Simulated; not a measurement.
# LuCs3F6, a composed functional: a self-consistent calculation at fixed positions

Program: an electronic-structure code (development build), plane waves with its own PAW datasets. The cell is a known structure type with other elements put in, then strained and with its atoms displaced. It was generated, and needn't be a real material.

## Input

Lengths are in Å, energies in eV and positions fractional. Keys for the starting density, mixing and convergence are left out.

```yaml
crystal:
  lattice:
    - [0.036623, 6.82157, -0.06348]
    - [6.931698, 0.036623, -0.017299]
    - [3.496438, 3.474149, -4.918503]
  atoms:
    - { symbol: Lu, position: [0.99211, 0.997713, 0.999971] }
    - { symbol: Cs, position: [0.512591, 0.502664, 0.966715] }
    - { symbol: F, position: [0.001567, 0.298286, 0.977628] }
    - { symbol: F, position: [0.301524, 0.016263, 0.985618] }
    - { symbol: F, position: [0.031449, 0.708303, 0.98996] }
    - { symbol: F, position: [0.722792, 0.018056, 0.99267] }
    - { symbol: F, position: [0.217819, 0.213974, 0.572416] }
    - { symbol: F, position: [0.789333, 0.78775, 0.432578] }
    - { symbol: Cs, position: [0.751374, 0.237549, 0.528909] }
    - { symbol: Cs, position: [0.248358, 0.731718, 0.4962] }
kpoints:
  mp_grid: { grid: [3, 3, 4], shift: [0.0, 0.0, 0.5] }
magnetization:
  spin_polarized: false
scf:
  occupations: { method: fermi_dirac, width: 0.1339 }
  lower_state_search: "off"
hamiltonian:
  pseudopotentials: { kind: paw }
  xc: { exchange: { rpbe: 0.38, pbe: 0.62 }, correlation: lyp }
basis:
  ecutwfc: 420
```

## Result

- Free energy: -36611.2225 eV per cell, -3661.1223 eV per atom (its zero depends on the PAW datasets)
- Energy extrapolated to zero smearing: -36611.2225 eV per cell
- Valence electrons: 94
- k-points at the start of the run: 18
- Spin: not polarised

Electrons near each atom are the smooth valence density's integral over a sphere (radii in Å: Lu 1.40, Cs 1.40, F 0.96). The spheres may overlap, only waves up to 11 Å⁻¹ are summed, and the values aren't ionic charges.

| Atom | Electrons |
|---|---|
| Lu 1 | 23.80 |
| Cs 2 | 6.69 |
| F 3 | 6.76 |
| F 4 | 6.75 |
| F 5 | 6.74 |
| F 6 | 6.83 |
| F 7 | 6.72 |
| F 8 | 6.73 |
| Cs 9 | 6.71 |
| Cs 10 | 6.70 |

Long-wave Fourier components of the smooth valence density, as its integral over the cell times exp(-iG·r), in electrons:

| h k l | d, Å | Re | Im |
|---|---|---|---|
| 0 1 1 | 5.663 | 30.1 | -1.69 |
| 1 0 1 | 5.639 | 27.4 | 0.23 |
| 0 1 0 | 5.637 | 28.0 | -1.03 |
| 1 0 0 | 5.542 | 28.6 | 0.27 |
| 1 1 1 | 4.887 | 23.6 | 1.55 |
| 0 0 1 | 4.877 | 29.5 | 4.45 |
| 1 -1 0 | 4.836 | 20.2 | 1.49 |
| 1 1 2 | 3.482 | 15.3 | 2.61 |
| 0 2 1 | 3.466 | 43.5 | -0.59 |
| 1 -1 1 | 3.451 | 11.6 | -0.15 |
| 1 1 0 | 3.424 | 14.1 | 2.61 |
| 1 -1 -1 | 3.417 | 11.7 | 0.30 |
| 2 0 1 | 3.410 | 42.5 | 0.40 |
| 1 2 2 | 2.968 | 2.60 | 0.02 |

This state isn't known to be the ground state.
